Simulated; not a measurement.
# Ti2F10Ca2, PBE: a self-consistent calculation at fixed positions

Program: an electronic-structure code (development build), plane waves with its own PAW datasets. The cell is strained, with displaced atoms. It was generated, and needn't be a real material.

## Input

Lengths are in Å, energies in eV and positions fractional. Keys for the starting density, mixing and convergence are left out.

```yaml
crystal:
  lattice:
    - [2.917939, 3.31602, 3.49675]
    - [2.92755, -3.33407, 3.505873]
    - [3.293552, 0.004854, -7.003062]
  atoms:
    - { symbol: Ti, position: [0.021799, 0.99236, 0.005663] }
    - { symbol: Ti, position: [0.018185, 0.993518, 0.516226] }
    - { symbol: F, position: [0.887706, 0.085504, 0.746784] }
    - { symbol: F, position: [0.071631, 0.902029, 0.257241] }
    - { symbol: F, position: [0.711262, 0.294387, 0.453502] }
    - { symbol: F, position: [0.693188, 0.2911, 0.032153] }
    - { symbol: F, position: [0.271607, 0.675958, 0.535689] }
    - { symbol: F, position: [0.291526, 0.7045, 0.965062] }
    - { symbol: F, position: [0.724566, 0.793314, 0.361918] }
    - { symbol: F, position: [0.212435, 0.2461, 0.127397] }
    - { symbol: F, position: [0.255888, 0.207871, 0.642517] }
    - { symbol: F, position: [0.794263, 0.771182, 0.876094] }
    - { symbol: Ca, position: [0.553188, 0.460213, 0.769639] }
    - { symbol: Ca, position: [0.469891, 0.524333, 0.237886] }
kpoints:
  mp_grid: { grid: [4, 4, 3], shift: [0.0, 0.0, 0.5] }
magnetization:
  spin_polarized: false
scf:
  occupations: { method: fermi_dirac }
  lower_state_search: "off"
hamiltonian:
  pseudopotentials: { kind: paw }
  xc: pbe
basis:
  ecutwfc: 420
```

## Result

- Free energy: -16737.9954 eV per cell, -1195.5711 eV per atom (its zero depends on the PAW datasets)
- Energy extrapolated to zero smearing: -16737.7996 eV per cell
- Valence electrons: 114
- k-points at the start of the run: 26
- Spin: not polarised

Electrons near each atom are the smooth valence density's integral over a sphere (radii in Å: Ti 1.40, F 0.96, Ca 1.40). The spheres may overlap, only waves up to 11 Å⁻¹ are summed, and the values aren't ionic charges.

| Atom | Electrons |
|---|---|
| Ti 1 | 11.82 |
| Ti 2 | 11.51 |
| F 3 | 6.75 |
| F 4 | 6.73 |
| F 5 | 6.71 |
| F 6 | 6.74 |
| F 7 | 6.73 |
| F 8 | 6.77 |
| F 9 | 6.71 |
| F 10 | 6.75 |
| F 11 | 6.74 |
| F 12 | 6.75 |
| Ca 13 | 8.46 |
| Ca 14 | 8.57 |

Long-wave Fourier components of the smooth valence density, as its integral over the cell times exp(-iG·r), in electrons:

| h k l | d, Å | Re | Im |
|---|---|---|---|
| 0 0 1 | 7.016 | 2.31 | 0.26 |
| 0 1 0 | 5.192 | 11.3 | -0.01 |
| 1 0 0 | 5.173 | 10.6 | -0.26 |
| 0 1 -1 | 4.829 | -6.83 | -1.39 |
| 1 0 -1 | 4.816 | 3.71 | -1.12 |
| 1 1 -1 | 4.485 | 1.94 | -0.63 |
| 1 1 0 | 4.135 | 43.9 | 3.10 |
| 0 1 1 | 3.728 | 2.46 | 1.24 |
| 1 0 1 | 3.720 | -3.40 | 1.09 |
| 0 0 2 | 3.508 | 10.4 | -0.31 |
| 1 1 -2 | 3.501 | 19.7 | -0.28 |
| 0 1 -2 | 3.346 | 31.8 | 2.86 |
| 1 0 -2 | 3.343 | 36.3 | -0.88 |
| 1 -1 0 | 3.325 | 33.3 | -2.39 |

This state isn't known to be the ground state.
